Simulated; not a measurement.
# S4K2Co2, PBE +U: a self-consistent calculation at fixed positions

Program: an electronic-structure code (development build), plane waves with its own PAW datasets. The cell is a known structure type with other elements put in, then strained and with its atoms displaced. It was generated, and needn't be a real material.

## Input

Lengths are in Å, energies in eV and positions fractional. Keys for the starting density, mixing and convergence are left out.

```yaml
crystal:
  lattice:
    - [4.130195, -0.015637, -0.003707]
    - [-0.015637, 4.199892, -0.008588]
    - [-0.007693, -0.017822, 8.626679]
  atoms:
    - { symbol: S, position: [0.755261, 0.242413, 0.999131] }
    - { symbol: S, position: [0.245799, 0.752456, 0.002529] }
    - { symbol: K, position: [0.244443, 0.241889, 0.659457] }
    - { symbol: K, position: [0.749434, 0.754034, 0.341321] }
    - { symbol: Co, position: [0.255237, 0.250617, 0.07726] }
    - { symbol: Co, position: [0.750823, 0.761423, 0.927128] }
    - { symbol: S, position: [0.239279, 0.246695, 0.319089] }
    - { symbol: S, position: [0.742694, 0.758947, 0.680961] }
kpoints:
  mp_grid: { grid: [4, 4, 2], shift: [0.5, 0.5, 0.5] }
magnetization:
  spin_polarized: false
scf:
  occupations: { method: fermi_dirac, width: 0.1285 }
  lower_state_search: "off"
hamiltonian:
  pseudopotentials: { kind: paw }
  xc: pbe
  hubbard:
    projectors: all-electron-ortho-atomic
    sites: [{ species: Co, l: d, u_eff: 5.51 }]
basis:
  ecutwfc: 420
```

## Result

- Free energy: -16932.1417 eV per cell, -2116.5177 eV per atom (its zero depends on the PAW datasets)
- Energy extrapolated to zero smearing: -16931.9619 eV per cell
- Valence electrons: 76
- k-points at the start of the run: 16
- Spin: not polarised

Electrons near each atom are the smooth valence density's integral over a sphere (radii in Å: S 1.32, K 1.40, Co 1.39). The spheres may overlap, only waves up to 11 Å⁻¹ are summed, and the values aren't ionic charges.

| Atom | Electrons |
|---|---|
| S 1 | 5.71 |
| S 2 | 5.70 |
| K 3 | 7.95 |
| K 4 | 7.95 |
| Co 5 | 17.59 |
| Co 6 | 17.59 |
| S 7 | 5.41 |
| S 8 | 5.38 |

Eigenvalues of the Hubbard occupation matrices (for one spin):

- Co 5 3d: 0.45 0.66 0.93 0.94 0.98
- Co 6 3d: 0.45 0.65 0.93 0.94 0.98

Long-wave Fourier components of the smooth valence density, as its integral over the cell times exp(-iG·r), in electrons:

| h k l | d, Å | Re | Im |
|---|---|---|---|
| 0 0 1 | 8.627 | 26.3 | -0.43 |
| 0 0 2 | 4.313 | 14.1 | -0.53 |
| 0 1 0 | 4.200 | 2.04 | -0.03 |
| 1 0 0 | 4.130 | 0.12 | 0.02 |
| 0 1 -1 | 3.782 | 9.77 | -0.60 |
| 0 1 1 | 3.770 | -8.32 | 0.84 |
| 1 0 -1 | 3.728 | 8.87 | 0.08 |
| 1 0 1 | 3.723 | -9.39 | 0.23 |
| 0 1 -2 | 3.015 | 25.9 | 0.02 |
| 0 1 2 | 3.003 | -25.1 | 1.17 |
| 1 0 -2 | 2.986 | 25.5 | 0.16 |
| 1 0 2 | 2.980 | -25.8 | 1.06 |
| 1 -1 0 | 2.956 | 35.0 | 1.03 |
| 1 1 0 | 2.934 | -34.7 | 0.99 |

This state isn't known to be the ground state.
